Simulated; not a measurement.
# Pt2P2, r2SCAN with spin-orbit coupling: a self-consistent calculation at fixed positions

Program: an electronic-structure code (development build), plane waves with its own PAW datasets. The cell is a known structure type with other elements put in, at an estimated volume. It was generated, and needn't be a real material.

## Input

Lengths are in Å, energies in eV and positions fractional. Keys for the starting density, mixing and convergence are left out.

```yaml
crystal:
  lattice:
    - [0.0, 3.246448, 0.0]
    - [3.246448, 0.0, 0.0]
    - [1.623224, 1.623224, -5.555576]
  atoms:
    - { symbol: Pt, position: [0.0, 0.0, 0.0] }
    - { symbol: Pt, position: [0.75, 0.25, 0.5] }
    - { symbol: P, position: [0.5, 0.5, 0.0] }
    - { symbol: P, position: [0.25, 0.75, 0.5] }
kpoints:
  mp_grid: { grid: [6, 6, 3], shift: [0.5, 0.5, 0.5] }
magnetization:
  noncollinear: true
  spin_orbit: true
scf:
  occupations: { method: fermi_dirac, width: 0.0586 }
hamiltonian:
  pseudopotentials: { kind: paw_fr }
  xc: r2scan
basis:
  ecutwfc: 500
```

## Result

- Free energy: -26539.5104 eV per cell, -6634.8776 eV per atom (its zero depends on the PAW datasets)
- Energy extrapolated to zero smearing: -26539.4953 eV per cell
- Valence electrons: 46
- k-points at the start of the run: 33
- Spin: spinor wavefunctions, with every site's spin moment under 0.01 μB

Electrons near each atom are the smooth valence density's integral over a sphere (radii in Å: Pt 1.40, P 1.39). The spheres may overlap, only waves up to 11 Å⁻¹ are summed, and the values aren't ionic charges.

| Atom | Electrons |
|---|---|
| Pt 1 | 17.45 |
| Pt 2 | 17.45 |
| P 3 | 5.26 |
| P 4 | 5.26 |

Long-wave Fourier components of the smooth valence density, as its integral over the cell times exp(-iG·r), in electrons:

| h k l | d, Å | Re | Im |
|---|---|---|---|
| 0 1 0 | 3.116 | 9.38 | -9.38 |
| 0 1 1 | 3.116 | 9.38 | 9.38 |
| 1 0 0 | 3.116 | 9.38 | 9.38 |
| 1 0 1 | 3.116 | 9.38 | -9.38 |
| 0 0 2 | 2.778 | 23.1 | 0.00 |
| 0 1 2 | 2.441 | 7.67 | -7.67 |
| 0 1 -1 | 2.441 | 7.67 | 7.67 |
| 1 0 2 | 2.441 | 7.67 | 7.67 |
| 1 0 -1 | 2.441 | 7.67 | -7.67 |
| 1 1 0 | 2.122 | 15.0 | 0.00 |
| 1 1 2 | 2.122 | 15.0 | 0.00 |
| 1 -1 1 | 2.122 | 15.0 | 0.00 |
| 1 -1 -1 | 2.122 | 15.0 | 0.00 |
| 0 1 3 | 1.834 | 5.18 | 5.18 |

This state isn't known to be the ground state.
